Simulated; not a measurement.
# Na2O4Cu2, PBE +U: a self-consistent calculation at fixed positions

Program: an electronic-structure code (development build), plane waves with its own PAW datasets. The cell matches entry 1529687 of the Crystallography Open Database, at 1.009 times its volume per atom.

## Input

Lengths are in Å, energies in eV and positions fractional. Keys for the starting density, mixing and convergence are left out.

```yaml
crystal:
  lattice:
    - [6.37028462, 0.0, 0.0]
    - [0.0, 2.75565562, 0.0]
    - [3.13120071, 0.0, -5.25952692]
  atoms:
    - { symbol: Na, position: [0.0, 0.5, 0.5] }
    - { symbol: Na, position: [0.5, 0.0, 0.5] }
    - { symbol: O, position: [0.3334, 0.0, 0.2227] }
    - { symbol: O, position: [0.8334, 0.5, 0.2227] }
    - { symbol: O, position: [0.1666, 0.5, 0.7773] }
    - { symbol: O, position: [0.6666, 0.0, 0.7773] }
    - { symbol: Cu, position: [0.0, 0.0, 0.0] }
    - { symbol: Cu, position: [0.5, 0.5, 0.0] }
kpoints:
  mp_grid: { grid: [4, 6, 4], shift: [0.5, 0.0, 0.5] }
magnetization:
  spin_polarized: true
scf:
  occupations: { method: fermi_dirac }
hamiltonian:
  pseudopotentials: { kind: paw }
  xc: pbe
  hubbard:
    projectors: all-electron-ortho-atomic
    sites:
      - { species: Cu, l: d, u_eff: 6.35 }
      - { species: O, l: p, u_eff: 1.07 }
basis:
  ecutwfc: 420
```

## Result

- Free energy: -18485.9191 eV per cell, -2310.7399 eV per atom (its zero depends on the PAW datasets)
- Energy extrapolated to zero smearing: -18485.9184 eV per cell
- Valence electrons: 80
- k-points at the start of the run: 32
- Spin: collinear, with every site's spin moment under 0.01 μB

Electrons near each atom are the smooth valence density's integral over a sphere (radii in Å: Na 1.40, O 0.95, Cu 1.40). The spheres may overlap, only waves up to 11 Å⁻¹ are summed, and the values aren't ionic charges.

| Atom | Electrons |
|---|---|
| Na 1 | 8.43 |
| Na 2 | 8.43 |
| O 3 | 5.63 |
| O 4 | 5.63 |
| O 5 | 5.63 |
| O 6 | 5.63 |
| Cu 7 | 19.74 |
| Cu 8 | 19.74 |

Long-wave Fourier components of the smooth valence density, as its integral over the cell times exp(-iG·r), in electrons:

| h k l | d, Å | Re | Im |
|---|---|---|---|
| 0 0 1 | 5.260 | 22.1 | 0.00 |
| 2 0 1 | 3.185 | 30.0 | 0.00 |
| 2 0 0 | 2.737 | 31.9 | 0.00 |
| 2 0 2 | 2.712 | 52.7 | 0.00 |
| 0 0 2 | 2.630 | 24.2 | 0.00 |
| 1 1 0 | 2.461 | 6.25 | 0.00 |
| 1 -1 0 | 2.461 | 6.25 | 0.00 |
| 1 1 1 | 2.457 | 23.9 | 0.00 |
| 1 -1 1 | 2.457 | 23.9 | 0.00 |
| 1 1 -1 | 2.055 | 43.9 | 0.00 |
| 1 -1 -1 | 2.055 | 43.9 | 0.00 |
| 1 1 2 | 2.047 | 14.6 | 0.00 |
| 1 -1 2 | 2.047 | 14.6 | 0.00 |
| 2 0 -1 | 2.038 | 0.76 | 0.00 |

This state isn't known to be the ground state.
